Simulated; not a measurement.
# TmMg, r2SCAN: a self-consistent calculation at fixed positions

Program: an electronic-structure code (development build), plane waves with its own PAW datasets. The cell matches entry 1523863 of the Crystallography Open Database, at 1.004 times its volume per atom.

## Input

Lengths are in Å, energies in eV and positions fractional. Keys for the starting density, mixing and convergence are left out.

```yaml
crystal:
  lattice:
    - [3.7488578, 0.0, 0.0]
    - [0.0, 3.7488578, 0.0]
    - [0.0, 0.0, 3.7488578]
  atoms:
    - { symbol: Tm, position: [0.5, 0.5, 0.5] }
    - { symbol: Mg, position: [0.0, 0.0, 0.0] }
kpoints:
  mp_grid: { grid: [5, 5, 5], shift: [0.5, 0.5, 0.5] }
magnetization:
  spin_polarized: false
scf:
  occupations: { method: fermi_dirac }
hamiltonian:
  pseudopotentials: { kind: paw }
  xc: r2scan
basis:
  ecutwfc: 500
```

## Result

- Free energy: -14848.5423 eV per cell, -7424.2711 eV per atom (its zero depends on the PAW datasets)
- Energy extrapolated to zero smearing: -14848.3920 eV per cell
- Valence electrons: 33
- k-points at the start of the run: 63 (the crystal's symmetry wasn't imposed)
- Spin: not polarised

Electrons near each atom are the smooth valence density's integral over a sphere (radii in Å: Tm 1.40, Mg 1.40). The spheres may overlap, only waves up to 11 Å⁻¹ are summed, and the values aren't ionic charges.

| Atom | Electrons |
|---|---|
| Tm 1 | 20.89 |
| Mg 2 | 8.98 |

Long-wave Fourier components of the smooth valence density, as its integral over the cell times exp(-iG·r), in electrons:

| h k l | d, Å | Re | Im |
|---|---|---|---|
| 0 0 1 | 3.749 | -9.79 | 0.00 |
| 0 1 0 | 3.749 | -9.79 | 0.00 |
| 1 0 0 | 3.749 | -9.79 | 0.00 |
| 0 1 1 | 2.651 | 21.3 | 0.00 |
| 0 1 -1 | 2.651 | 21.3 | 0.00 |
| 1 0 1 | 2.651 | 21.3 | 0.00 |
| 1 0 -1 | 2.651 | 21.3 | 0.00 |
| 1 1 0 | 2.651 | 21.3 | 0.00 |
| 1 -1 0 | 2.651 | 21.3 | 0.00 |
| 1 1 1 | 2.164 | -6.66 | 0.00 |
| 1 1 -1 | 2.164 | -6.66 | 0.00 |
| 1 -1 1 | 2.164 | -6.66 | 0.00 |
| 1 -1 -1 | 2.164 | -6.66 | 0.00 |
| 0 0 2 | 1.874 | 16.5 | 0.00 |

This state isn't known to be the ground state.
